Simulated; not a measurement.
# Bi2O9SrTa2, PBE: a self-consistent calculation at fixed positions

Program: an electronic-structure code (development build), plane waves with its own PAW datasets. The cell matches entry 1531920 of the Crystallography Open Database, at 1.000 times its volume per atom.

## Input

Lengths are in Å, energies in eV and positions fractional. Keys for the starting density, mixing and convergence are left out.

```yaml
crystal:
  lattice:
    - [-1.9635, 1.9635, 12.571]
    - [1.9635, -1.9635, 12.571]
    - [1.9635, 1.9635, -12.571]
  atoms:
    - { symbol: Bi, position: [0.2007, 0.2007, 0.0] }
    - { symbol: Bi, position: [0.7993, 0.7993, 0.0] }
    - { symbol: O, position: [0.5, 0.5, 0.0] }
    - { symbol: O, position: [0.3479, 0.3479, 0.0] }
    - { symbol: O, position: [0.6521, 0.6521, 0.0] }
    - { symbol: Sr, position: [0.0, 0.0, 0.0] }
    - { symbol: O, position: [0.75, 0.25, 0.5] }
    - { symbol: O, position: [0.25, 0.75, 0.5] }
    - { symbol: O, position: [0.5756, 0.0756, 0.5] }
    - { symbol: O, position: [0.0756, 0.5756, 0.5] }
    - { symbol: O, position: [0.4244, 0.9244, 0.5] }
    - { symbol: O, position: [0.9244, 0.4244, 0.5] }
    - { symbol: Ta, position: [0.414, 0.414, 0.0] }
    - { symbol: Ta, position: [0.586, 0.586, 0.0] }
kpoints:
  mp_grid: { grid: [5, 5, 6], shift: [0.5, 0.5, 0.5] }
magnetization:
  spin_polarized: false
scf:
  occupations: { method: fermi_dirac }
  lower_state_search: "off"
hamiltonian:
  pseudopotentials: { kind: paw }
  xc: pbe
basis:
  ecutwfc: 420
```

## Result

- Free energy: -53317.1121 eV per cell, -3808.3651 eV per atom (its zero depends on the PAW datasets)
- Energy extrapolated to zero smearing: -53317.1016 eV per cell
- Valence electrons: 120
- k-points at the start of the run: 45
- Spin: not polarised

Electrons near each atom are the smooth valence density's integral over a sphere (radii in Å: Bi 1.40, O 0.95, Sr 1.40, Ta 1.40). The spheres may overlap, only waves up to 11 Å⁻¹ are summed, and the values aren't ionic charges.

| Atom | Electrons |
|---|---|
| Bi 1 | 12.54 |
| Bi 2 | 12.54 |
| O 3 | 5.72 |
| O 4 | 5.91 |
| O 5 | 5.91 |
| Sr 6 | 8.06 |
| O 7 | 5.65 |
| O 8 | 5.65 |
| O 9 | 5.81 |
| O 10 | 5.81 |
| O 11 | 5.81 |
| O 12 | 5.81 |
| Ta 13 | 12.64 |
| Ta 14 | 12.64 |

Long-wave Fourier components of the smooth valence density, as its integral over the cell times exp(-iG·r), in electrons:

| h k l | d, Å | Re | Im |
|---|---|---|---|
| 1 1 -1 | 12.571 | 1.92 | 0.00 |
| 2 2 -2 | 6.285 | 5.05 | 0.00 |
| 3 3 -3 | 4.190 | -21.4 | 0.00 |
| 1 0 -1 | 3.880 | -13.2 | 0.00 |
| 0 1 0 | 3.880 | -13.2 | 0.00 |
| 0 1 -1 | 3.880 | -13.2 | 0.00 |
| 1 0 0 | 3.880 | -13.2 | 0.00 |
| 2 1 -2 | 3.556 | -3.67 | 0.00 |
| 1 2 -2 | 3.556 | -3.67 | 0.00 |
| 1 2 -1 | 3.556 | -3.67 | 0.00 |
| 2 1 -1 | 3.556 | -3.67 | 0.00 |
| 4 4 -4 | 3.143 | -11.9 | 0.00 |
| 2 3 -3 | 3.095 | 27.7 | 0.00 |
| 3 2 -3 | 3.095 | 27.7 | 0.00 |

This state isn't known to be the ground state.
